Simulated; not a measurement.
# Nd3GaN, PBE: a self-consistent calculation at fixed positions

Program: an electronic-structure code (development build), plane waves with its own PAW datasets. The cell matches entry 1523788 of the Crystallography Open Database, at 0.978 times its volume per atom.

## Input

Lengths are in Å, energies in eV and positions fractional. Keys for the starting density, mixing and convergence are left out.

```yaml
crystal:
  lattice:
    - [5.025272, 0.0, 0.0]
    - [0.0, 5.025272, 0.0]
    - [0.0, 0.0, 5.025272]
  atoms:
    - { symbol: Nd, position: [0.0, 0.5, 0.5] }
    - { symbol: Nd, position: [0.5, 0.0, 0.5] }
    - { symbol: Nd, position: [0.5, 0.5, 0.0] }
    - { symbol: Ga, position: [0.5, 0.5, 0.5] }
    - { symbol: "N", position: [0.0, 0.0, 0.0] }
kpoints:
  mp_grid: { grid: [4, 4, 4], shift: [0.0, 0.0, 0.0] }
magnetization:
  spin_polarized: false
scf:
  occupations: { method: fermi_dirac }
  lower_state_search: "off"
hamiltonian:
  pseudopotentials: { kind: paw }
  xc: pbe
basis:
  ecutwfc: 420
```

## Result

- Free energy: -26149.3596 eV per cell, -5229.8719 eV per atom (its zero depends on the PAW datasets)
- Energy extrapolated to zero smearing: -26148.5831 eV per cell
- Valence electrons: 60
- k-points at the start of the run: 10
- Spin: not polarised

Electrons near each atom are the smooth valence density's integral over a sphere (radii in Å: Nd 1.40, Ga 1.40, N 1.02). The spheres may overlap, only waves up to 11 Å⁻¹ are summed, and the values aren't ionic charges.

| Atom | Electrons |
|---|---|
| Nd 1 | 11.78 |
| Nd 2 | 11.78 |
| Nd 3 | 11.78 |
| Ga 4 | 13.28 |
| N 5 | 4.25 |

Long-wave Fourier components of the smooth valence density, as its integral over the cell times exp(-iG·r), in electrons:

| h k l | d, Å | Re | Im |
|---|---|---|---|
| 0 0 1 | 5.025 | -17.2 | 0.00 |
| 0 1 0 | 5.025 | -17.2 | 0.00 |
| 1 0 0 | 5.025 | -17.2 | 0.00 |
| 0 1 1 | 3.553 | 6.17 | 0.00 |
| 0 1 -1 | 3.553 | 6.17 | 0.00 |
| 1 0 1 | 3.553 | 6.17 | 0.00 |
| 1 0 -1 | 3.553 | 6.17 | 0.00 |
| 1 1 0 | 3.553 | 6.17 | 0.00 |
| 1 -1 0 | 3.553 | 6.17 | 0.00 |
| 1 1 1 | 2.901 | 13.2 | 0.00 |
| 1 1 -1 | 2.901 | 13.2 | 0.00 |
| 1 -1 1 | 2.901 | 13.2 | 0.00 |
| 1 -1 -1 | 2.901 | 13.2 | 0.00 |
| 0 0 2 | 2.513 | 26.0 | 0.00 |

This state isn't known to be the ground state.
